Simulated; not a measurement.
# Co2Na2O4, PBE: a self-consistent calculation at fixed positions

Program: an electronic-structure code (development build), plane waves with its own PAW datasets. The cell is a known structure type with other elements put in, at an estimated volume. It was generated, and needn't be a real material.

## Input

Lengths are in Å, energies in eV and positions fractional. Keys for the starting density, mixing and convergence are left out.

```yaml
crystal:
  lattice:
    - [0.0, 5.169576, 0.0]
    - [2.984658, 0.0, 0.0]
    - [0.0, -1.723189, 5.436173]
  atoms:
    - { symbol: Co, position: [0.0, 0.5, 0.5], spin: 3.0 }
    - { symbol: Co, position: [0.5, 0.0, 0.5], spin: 3.0 }
    - { symbol: Na, position: [0.0, 0.0, 0.0] }
    - { symbol: Na, position: [0.5, 0.5, 0.0] }
    - { symbol: O, position: [0.235, 0.0, 0.705] }
    - { symbol: O, position: [0.735, 0.5, 0.705] }
    - { symbol: O, position: [0.265, 0.5, 0.295] }
    - { symbol: O, position: [0.765, 0.0, 0.295] }
kpoints:
  mp_grid: { grid: [4, 6, 4], shift: [0.5, 0.0, 0.5] }
magnetization:
  spin_polarized: true
scf:
  occupations: { method: fermi_dirac, width: 0.0194 }
hamiltonian:
  pseudopotentials: { kind: paw }
  xc: pbe
basis:
  ecutwfc: 420
```

## Result

- Free energy: -15494.7092 eV per cell, -1936.8386 eV per atom (its zero depends on the PAW datasets)
- Energy extrapolated to zero smearing: -15494.7092 eV per cell
- Valence electrons: 76
- k-points at the start of the run: 32
- Spin: collinear, with every site's spin moment under 0.01 μB

Electrons near each atom are the smooth valence density's integral over a sphere (radii in Å: Co 1.39, Na 1.40, O 0.95). The spheres may overlap, only waves up to 11 Å⁻¹ are summed, and the values aren't ionic charges.

| Atom | Electrons |
|---|---|
| Co 1 | 16.88 |
| Co 2 | 16.88 |
| Na 3 | 8.50 |
| Na 4 | 8.50 |
| O 5 | 5.60 |
| O 6 | 5.60 |
| O 7 | 5.60 |
| O 8 | 5.60 |

Long-wave Fourier components of the smooth valence density, as its integral over the cell times exp(-iG·r), in electrons:

| h k l | d, Å | Re | Im |
|---|---|---|---|
| 0 0 1 | 5.436 | -20.7 | 0.00 |
| 0 0 2 | 2.718 | 22.2 | 0.00 |
| 1 1 0 | 2.553 | -8.94 | 0.00 |
| 1 -1 0 | 2.553 | -8.94 | 0.00 |
| 2 0 -1 | 2.553 | -8.94 | 0.00 |
| 1 1 -1 | 2.464 | 19.5 | 0.00 |
| 1 -1 -1 | 2.464 | 19.5 | 0.00 |
| 2 0 0 | 2.464 | 19.5 | 0.00 |
| 1 1 1 | 2.183 | 44.3 | 0.00 |
| 1 -1 1 | 2.183 | 44.3 | 0.00 |
| 2 0 -2 | 2.183 | 44.3 | 0.00 |
| 2 0 1 | 2.026 | -3.19 | 0.00 |
| 1 1 -2 | 2.026 | -3.19 | 0.00 |
| 1 -1 -2 | 2.026 | -3.19 | 0.00 |

This state isn't known to be the ground state.
